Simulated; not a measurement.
# TlClO4, PBE: a self-consistent calculation at fixed positions

Program: an electronic-structure code (development build), plane waves with its own PAW datasets. The cell is strained, with displaced atoms. It was generated, and needn't be a real material.

## Input

Lengths are in Å, energies in eV and positions fractional. Keys for the starting density, mixing and convergence are left out.

```yaml
crystal:
  lattice:
    - [0.014831, 3.976338, 3.892828]
    - [3.835583, 0.018823, 3.888836]
    - [3.692483, 3.829245, 0.161923]
  atoms:
    - { symbol: Tl, position: [0.505713, 0.500787, 0.494859] }
    - { symbol: Cl, position: [0.010243, 0.012897, 0.985491] }
    - { symbol: O, position: [0.134705, 0.132397, 0.122821] }
    - { symbol: O, position: [0.636695, 0.114488, 0.123917] }
    - { symbol: O, position: [0.14249, 0.106157, 0.597563] }
    - { symbol: O, position: [0.130409, 0.634139, 0.107309] }
kpoints:
  mp_grid: { grid: [4, 4, 4], shift: [0.0, 0.0, 0.5] }
magnetization:
  spin_polarized: false
scf:
  occupations: { method: fermi_dirac }
  lower_state_search: "off"
hamiltonian:
  pseudopotentials: { kind: paw }
  xc: pbe
basis:
  ecutwfc: 420
```

## Result

- Free energy: -14782.2066 eV per cell, -2463.7011 eV per atom (its zero depends on the PAW datasets)
- Energy extrapolated to zero smearing: -14782.2063 eV per cell
- Valence electrons: 44
- k-points at the start of the run: 32
- Spin: not polarised

Electrons near each atom are the smooth valence density's integral over a sphere (radii in Å: Tl 1.40, Cl 1.28, O 0.95). The spheres may overlap, only waves up to 11 Å⁻¹ are summed, and the values aren't ionic charges.

| Atom | Electrons |
|---|---|
| Tl 1 | 11.08 |
| Cl 2 | 7.55 |
| O 3 | 5.49 |
| O 4 | 5.53 |
| O 5 | 5.55 |
| O 6 | 5.53 |

Long-wave Fourier components of the smooth valence density, as its integral over the cell times exp(-iG·r), in electrons:

| h k l | d, Å | Re | Im |
|---|---|---|---|
| 1 1 1 | 4.483 | 1.53 | 8.29 |
| 0 1 0 | 4.457 | 3.27 | -6.94 |
| 1 0 0 | 4.456 | 2.13 | -7.82 |
| 0 0 1 | 4.236 | 2.48 | -7.36 |
| 1 0 1 | 3.889 | 13.0 | 0.07 |
| 1 1 0 | 3.805 | 12.6 | -0.86 |
| 0 1 1 | 3.752 | 11.0 | 0.16 |
| 2 1 1 | 2.782 | 8.92 | 0.57 |
| 1 -1 0 | 2.749 | 8.69 | -0.64 |
| 1 2 1 | 2.731 | 8.50 | 1.73 |
| 0 1 -1 | 2.662 | 8.40 | 0.21 |
| 1 1 2 | 2.654 | 8.51 | -0.32 |
| 1 0 -1 | 2.616 | 8.21 | -0.21 |
| 2 0 1 | 2.375 | -8.67 | -4.63 |

This state isn't known to be the ground state.
